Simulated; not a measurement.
# Se8TiSrZr2, r2SCAN: a self-consistent calculation at fixed positions

Program: an electronic-structure code (development build), plane waves with its own PAW datasets. The cell is a crystal's, with a point defect. It was generated, and needn't be a real material.

## Input

Lengths are in Å, energies in eV and positions fractional. Keys for the starting density, mixing and convergence are left out.

```yaml
crystal:
  lattice:
    - [6.158813, -0.053992, 0.095609]
    - [-0.064949, 7.680249, 0.079189]
    - [0.097176, 0.066908, 6.290672]
  atoms:
    - { symbol: Se, position: [0.251147, 0.985821, 0.349529] }
    - { symbol: Se, position: [0.274584, 0.51628, 0.357789] }
    - { symbol: Se, position: [0.759255, 0.983463, 0.691941] }
    - { symbol: Se, position: [0.781496, 0.491183, 0.677632] }
    - { symbol: Ti, position: [0.023256, 0.997791, 0.994756], spin: 1.0 }
    - { symbol: Sr, position: [0.958453, 0.506467, 0.02399] }
    - { symbol: Se, position: [0.206504, 0.247792, 0.85675] }
    - { symbol: Se, position: [0.284961, 0.74634, 0.834913] }
    - { symbol: Se, position: [0.749284, 0.226365, 0.135707] }
    - { symbol: Se, position: [0.708329, 0.750429, 0.171339] }
    - { symbol: Zr, position: [0.989485, 0.274493, 0.458948] }
    - { symbol: Zr, position: [0.018193, 0.737896, 0.482267] }
kpoints:
  mp_grid: { grid: [3, 3, 3], shift: [0.5, 0.0, 0.5] }
magnetization:
  spin_polarized: true
scf:
  occupations: { method: fermi_dirac }
hamiltonian:
  pseudopotentials: { kind: paw }
  xc: r2scan
total_charge: -1
basis:
  ecutwfc: 500
```

## Result

- Free energy: -58277.8123 eV per cell, -4856.4844 eV per atom (its zero depends on the PAW datasets)
- Energy extrapolated to zero smearing: -58277.7226 eV per cell
- Valence electrons: 175
- k-points at the start of the run: 14
- Spin: collinear, with every site's spin moment under 0.01 μB

Electrons near each atom are the smooth valence density's integral over a sphere (radii in Å: Se 1.40, Ti 1.40, Sr 1.40, Zr 1.40). The spheres may overlap, only waves up to 11 Å⁻¹ are summed, and the values aren't ionic charges.

| Atom | Electrons |
|---|---|
| Se 1 | 15.18 |
| Se 2 | 15.26 |
| Se 3 | 15.05 |
| Se 4 | 15.35 |
| Ti 5 | 10.86 |
| Sr 6 | 8.59 |
| Se 7 | 15.19 |
| Se 8 | 15.03 |
| Se 9 | 15.24 |
| Se 10 | 15.10 |
| Zr 11 | 10.01 |
| Zr 12 | 10.12 |

Long-wave Fourier components of the smooth valence density, as its integral over the cell times exp(-iG·r), in electrons:

| h k l | d, Å | Re | Im |
|---|---|---|---|
| 0 1 0 | 7.678 | 1.92 | 4.39 |
| 0 0 1 | 6.287 | 2.81 | -0.74 |
| 1 0 0 | 6.156 | 35.6 | 0.39 |
| 0 1 1 | 4.916 | 8.50 | -5.53 |
| 1 -1 0 | 4.845 | -3.25 | 8.88 |
| 0 1 -1 | 4.814 | 6.37 | -5.71 |
| 1 1 0 | 4.762 | 4.59 | -10.9 |
| 1 0 1 | 4.469 | -3.77 | 11.0 |
| 1 0 -1 | 4.332 | 0.56 | 2.09 |
| 1 1 1 | 3.866 | 3.62 | -7.35 |
| 1 -1 1 | 3.858 | 4.53 | 2.74 |
| 0 2 0 | 3.839 | -0.12 | -0.02 |
| 1 -1 -1 | 3.817 | 6.58 | 4.83 |
| 1 1 -1 | 3.729 | 1.38 | -4.02 |

This state isn't known to be the ground state.
